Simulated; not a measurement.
# Te4CdV2, PBE: a self-consistent calculation at fixed positions

Program: an electronic-structure code (development build), plane waves with its own PAW datasets. The cell is a known structure type with other elements put in, at an estimated volume. It was generated, and needn't be a real material.

## Input

Lengths are in Å, energies in eV and positions fractional. Keys for the starting density, mixing and convergence are left out.

```yaml
crystal:
  lattice:
    - [0.0, 5.94406, 0.0]
    - [5.94406, 0.0, 0.0]
    - [2.97203, 2.97203, -6.037013]
  atoms:
    - { symbol: Te, position: [0.375, 0.375, 0.75] }
    - { symbol: Te, position: [0.625, 0.125, 0.25] }
    - { symbol: Te, position: [0.875, 0.875, 0.75] }
    - { symbol: Te, position: [0.125, 0.625, 0.25] }
    - { symbol: Cd, position: [0.0, 0.0, 0.0] }
    - { symbol: V, position: [0.75, 0.25, 0.5] }
    - { symbol: V, position: [0.5, 0.5, 0.0] }
kpoints:
  mp_grid: { grid: [4, 4, 3], shift: [0.0, 0.0, 0.5] }
magnetization:
  spin_polarized: false
scf:
  occupations: { method: fermi_dirac }
  lower_state_search: "off"
hamiltonian:
  pseudopotentials: { kind: paw }
  xc: pbe
basis:
  ecutwfc: 420
```

## Result

- Free energy: -41997.9040 eV per cell, -5999.7006 eV per atom (its zero depends on the PAW datasets)
- Energy extrapolated to zero smearing: -41997.6904 eV per cell
- Valence electrons: 110
- k-points at the start of the run: 26
- Spin: not polarised

Electrons near each atom are the smooth valence density's integral over a sphere (radii in Å: Te 1.40, Cd 1.40, V 1.40). The spheres may overlap, only waves up to 11 Å⁻¹ are summed, and the values aren't ionic charges.

| Atom | Electrons |
|---|---|
| Te 1 | 14.27 |
| Te 2 | 14.27 |
| Te 3 | 14.27 |
| Te 4 | 14.27 |
| Cd 5 | 19.08 |
| V 6 | 12.11 |
| V 7 | 12.11 |

Long-wave Fourier components of the smooth valence density, as its integral over the cell times exp(-iG·r), in electrons:

| h k l | d, Å | Re | Im |
|---|---|---|---|
| 0 0 1 | 6.037 | 17.8 | 0.00 |
| 0 1 0 | 5.333 | 6.27 | -11.0 |
| 0 1 1 | 5.333 | 6.27 | 11.0 |
| 1 0 0 | 5.333 | 6.27 | 11.0 |
| 1 0 1 | 5.333 | 6.27 | -11.0 |
| 1 1 1 | 4.203 | 15.9 | 0.00 |
| 1 -1 0 | 4.203 | 15.9 | 0.00 |
| 1 1 0 | 3.449 | 32.8 | 42.1 |
| 1 1 2 | 3.449 | 32.8 | -42.1 |
| 1 -1 1 | 3.449 | 32.8 | 42.1 |
| 1 -1 -1 | 3.449 | 32.8 | -42.1 |
| 0 1 2 | 3.333 | 5.43 | -8.85 |
| 0 1 -1 | 3.333 | 5.43 | 8.85 |
| 1 0 2 | 3.333 | 5.43 | 8.85 |

This state isn't known to be the ground state.
